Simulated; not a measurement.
# ReMgC2Tl6, PBE +U: a self-consistent calculation at fixed positions

Program: an electronic-structure code (development build), plane waves with its own PAW datasets. The cell is a known structure type with other elements put in, at an estimated volume. It was generated, and needn't be a real material.

## Input

Lengths are in Å, energies in eV and positions fractional. Keys for the starting density, mixing and convergence are left out.

```yaml
crystal:
  lattice:
    - [3.08678948, 5.34647133, 0.0]
    - [-3.08678948, 5.34647133, 0.0]
    - [0.0, -3.56431455, 6.73791095]
  atoms:
    - { symbol: Re, position: [0.0, 0.0, 0.0] }
    - { symbol: Mg, position: [0.5, 0.5, 0.5] }
    - { symbol: C, position: [0.2435, 0.2435, 0.7305] }
    - { symbol: C, position: [0.7565, 0.7565, 0.2695] }
    - { symbol: Tl, position: [0.7618, 0.7662, 0.8367] }
    - { symbol: Tl, position: [0.3087, 0.7618, 0.8367] }
    - { symbol: Tl, position: [0.7662, 0.3087, 0.8367] }
    - { symbol: Tl, position: [0.2382, 0.2338, 0.1633] }
    - { symbol: Tl, position: [0.6913, 0.2382, 0.1633] }
    - { symbol: Tl, position: [0.2338, 0.6913, 0.1633] }
kpoints:
  mp_grid: { grid: [4, 4, 3], shift: [0.5, 0.5, 0.0] }
magnetization:
  spin_polarized: true
  magnetic_field: 11.05
scf:
  occupations: { method: fermi_dirac }
hamiltonian:
  pseudopotentials: { kind: paw }
  xc: pbe
  hubbard:
    projectors: all-electron-ortho-atomic
    sites: [{ species: Re, l: d, u_eff: 1.53 }]
basis:
  ecutwfc: 420
```

## Result

- Free energy: -81926.8704 eV per cell, -8192.6870 eV per atom (its zero depends on the PAW datasets)
- Energy extrapolated to zero smearing: -81926.8032 eV per cell
- Valence electrons: 111
- k-points at the start of the run: 24
- Spin: collinear
- Total spin moment of the cell: about 3.0 μB

Electrons near each atom are the smooth valence density's integral over a sphere (radii in Å: Re 1.40, Mg 1.40, C 1.06, Tl 1.40). The spheres may overlap, only waves up to 11 Å⁻¹ are summed, and the values aren't ionic charges. The spin moments are the program's own, from other spheres that don't overlap.

| Atom | Electrons | Spin moment, μB |
|---|---|---|
| Re 1 | 15.86 | 0.14 |
| Mg 2 | 9.05 | -0.07 |
| C 3 | 3.07 | 1.44 |
| C 4 | 3.07 | 1.44 |
| Tl 5 | 11.82 | 0.00 |
| Tl 6 | 11.82 | 0.00 |
| Tl 7 | 11.82 | 0.00 |
| Tl 8 | 11.82 | 0.00 |
| Tl 9 | 11.82 | 0.00 |
| Tl 10 | 11.82 | 0.00 |

Eigenvalues of the Hubbard occupation matrices (spin up; spin down):

- Re 1 5d: 0.69 0.69 0.74 0.79 0.79; 0.68 0.68 0.69 0.72 0.72

Long-wave Fourier components of the smooth valence density, as its integral over the cell times exp(-iG·r), in electrons:

| h k l | d, Å | Re | Im |
|---|---|---|---|
| 0 0 1 | 6.738 | 38.2 | 0.00 |
| 1 1 -1 | 5.169 | 0.27 | 0.00 |
| 0 1 0 | 5.169 | 0.28 | 0.00 |
| 1 0 0 | 5.169 | 0.28 | 0.00 |
| 0 1 -1 | 4.726 | 29.5 | 0.00 |
| 1 0 -1 | 4.726 | 29.5 | 0.00 |
| 1 1 0 | 4.726 | 29.5 | 0.00 |
| 1 1 -2 | 3.672 | 6.59 | 0.00 |
| 0 1 1 | 3.672 | 6.59 | 0.00 |
| 1 0 1 | 3.672 | 6.59 | 0.00 |
| 0 0 2 | 3.369 | -9.69 | 0.00 |
| 0 1 -2 | 3.225 | 18.1 | 0.00 |
| 1 0 -2 | 3.225 | 18.1 | 0.00 |
| 1 1 1 | 3.225 | 18.1 | 0.00 |

This state isn't known to be the ground state.
